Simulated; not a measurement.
# P4CaBaO8, LDA: a self-consistent calculation at fixed positions

Program: an electronic-structure code (development build), plane waves with its own PAW datasets. The cell is a known structure type with other elements put in, at an estimated volume. It was generated, and needn't be a real material.

## Input

Lengths are in Å, energies in eV and positions fractional. Keys for the starting density, mixing and convergence are left out.

```yaml
crystal:
  lattice:
    - [0.0, 0.0, 5.178001]
    - [4.140344, -4.619367, 2.589001]
    - [4.140344, 4.619367, -2.589001]
  atoms:
    - { symbol: P, position: [0.6284, 0.1244, 0.4588] }
    - { symbol: P, position: [0.294, 0.8756, 0.5412] }
    - { symbol: P, position: [0.6284, 0.5412, 0.8756] }
    - { symbol: P, position: [0.294, 0.4588, 0.1244] }
    - { symbol: Ca, position: [0.9339, 0.5, 0.5] }
    - { symbol: Ba, position: [0.0, 0.0, 0.0] }
    - { symbol: O, position: [0.2746, 0.1245, 0.4633] }
    - { symbol: O, position: [0.9358, 0.8755, 0.5367] }
    - { symbol: O, position: [0.2746, 0.5367, 0.8755] }
    - { symbol: O, position: [0.9358, 0.4633, 0.1245] }
    - { symbol: O, position: [0.4086, 0.6704, 0.3296] }
    - { symbol: O, position: [0.7494, 0.3296, 0.6704] }
    - { symbol: O, position: [0.581, 0.1872, 0.1872] }
    - { symbol: O, position: [0.581, 0.8128, 0.8128] }
kpoints:
  mp_grid: { grid: [4, 3, 3], shift: [0.5, 0.0, 0.0] }
magnetization:
  spin_polarized: false
scf:
  occupations: { method: fermi_dirac }
  lower_state_search: "off"
hamiltonian:
  pseudopotentials: { kind: paw }
  xc: lda
basis:
  ecutwfc: 420
```

## Result

- Free energy: -14895.5291 eV per cell, -1063.9664 eV per atom (its zero depends on the PAW datasets)
- Energy extrapolated to zero smearing: -14895.4728 eV per cell
- Valence electrons: 88
- k-points at the start of the run: 12
- Spin: not polarised

Electrons near each atom are the smooth valence density's integral over a sphere (radii in Å: P 1.39, Ca 1.40, Ba 1.40, O 0.95). The spheres may overlap, only waves up to 11 Å⁻¹ are summed, and the values aren't ionic charges.

| Atom | Electrons |
|---|---|
| P 1 | 5.55 |
| P 2 | 5.55 |
| P 3 | 5.55 |
| P 4 | 5.55 |
| Ca 5 | 8.48 |
| Ba 6 | 7.35 |
| O 7 | 5.69 |
| O 8 | 5.69 |
| O 9 | 5.69 |
| O 10 | 5.69 |
| O 11 | 5.70 |
| O 12 | 5.70 |
| O 13 | 5.64 |
| O 14 | 5.64 |

Long-wave Fourier components of the smooth valence density, as its integral over the cell times exp(-iG·r), in electrons:

| h k l | d, Å | Re | Im |
|---|---|---|---|
| 0 0 1 | 6.166 | -6.91 | 0.00 |
| 0 1 0 | 6.166 | -6.91 | 0.00 |
| 0 1 -1 | 4.619 | 1.01 | 0.00 |
| 1 0 0 | 4.517 | 1.26 | 2.83 |
| 1 1 -1 | 4.517 | 1.27 | 2.83 |
| 1 0 -1 | 4.390 | 3.08 | -1.75 |
| 1 1 0 | 4.390 | 3.08 | -1.75 |
| 0 1 1 | 4.140 | -11.5 | 0.00 |
| 1 1 -2 | 3.182 | -7.82 | -0.08 |
| 1 2 -1 | 3.182 | -7.82 | -0.08 |
| 1 0 1 | 3.182 | -7.82 | -0.08 |
| 1 -1 0 | 3.182 | -7.82 | -0.08 |
| 0 0 2 | 3.083 | 9.14 | 0.00 |
| 0 2 0 | 3.083 | 9.14 | 0.00 |

This state isn't known to be the ground state.
